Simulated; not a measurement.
# IrF6Ba, PBE: a self-consistent calculation at fixed positions

Program: an electronic-structure code (development build), plane waves with its own PAW datasets. The cell is strained, with displaced atoms. It was generated, and needn't be a real material.

## Input

Lengths are in Å, energies in eV and positions fractional. Keys for the starting density, mixing and convergence are left out.

```yaml
crystal:
  lattice:
    - [3.584619, 2.050843, 2.365534]
    - [-3.579333, 2.062733, 2.347023]
    - [0.01294, -4.116673, 2.359011]
  atoms:
    - { symbol: Ir, position: [0.051933, 0.003693, 0.999815] }
    - { symbol: F, position: [0.230052, 0.34519, 0.941764] }
    - { symbol: F, position: [0.944072, 0.193471, 0.378841] }
    - { symbol: F, position: [0.314912, 0.920994, 0.253385] }
    - { symbol: F, position: [0.772126, 0.659885, 0.065816] }
    - { symbol: F, position: [0.059962, 0.726662, 0.67221] }
    - { symbol: F, position: [0.655252, 0.015395, 0.702908] }
    - { symbol: Ba, position: [0.492397, 0.54043, 0.477771] }
kpoints:
  mp_grid: { grid: [4, 4, 4], shift: [0.5, 0.0, 0.5] }
magnetization:
  spin_polarized: false
scf:
  occupations: { method: fermi_dirac }
  lower_state_search: "off"
hamiltonian:
  pseudopotentials: { kind: paw }
  xc: pbe
basis:
  ecutwfc: 420
```

## Result

- Free energy: -22735.1308 eV per cell, -2841.8914 eV per atom (its zero depends on the PAW datasets)
- Energy extrapolated to zero smearing: -22735.0136 eV per cell
- Valence electrons: 69
- k-points at the start of the run: 32
- Spin: not polarised

Electrons near each atom are the smooth valence density's integral over a sphere (radii in Å: Ir 1.40, F 0.96, Ba 1.40). The spheres may overlap, only waves up to 11 Å⁻¹ are summed, and the values aren't ionic charges.

| Atom | Electrons |
|---|---|
| Ir 1 | 16.86 |
| F 2 | 6.81 |
| F 3 | 6.68 |
| F 4 | 6.88 |
| F 5 | 6.70 |
| F 6 | 6.76 |
| F 7 | 6.70 |
| Ba 8 | 7.44 |

Long-wave Fourier components of the smooth valence density, as its integral over the cell times exp(-iG·r), in electrons:

| h k l | d, Å | Re | Im |
|---|---|---|---|
| 1 0 0 | 4.666 | 13.7 | -5.03 |
| 0 1 0 | 4.653 | 13.4 | 4.06 |
| 0 0 1 | 4.653 | 9.14 | -0.12 |
| 1 -1 0 | 3.582 | 12.6 | -0.17 |
| 0 1 -1 | 3.574 | 8.41 | 0.99 |
| 1 0 -1 | 3.563 | 13.2 | -5.88 |
| 1 0 1 | 3.079 | 6.95 | -4.16 |
| 1 1 0 | 3.067 | 5.57 | -3.38 |
| 0 1 1 | 3.065 | 3.39 | -0.79 |
| 1 -1 1 | 2.846 | 13.6 | -8.48 |
| 1 -1 -1 | 2.830 | 17.3 | -4.25 |
| 1 1 -1 | 2.828 | 13.3 | 1.28 |
| 1 1 1 | 2.357 | -21.2 | -6.46 |
| 2 0 0 | 2.333 | 0.71 | -5.28 |

This state isn't known to be the ground state.
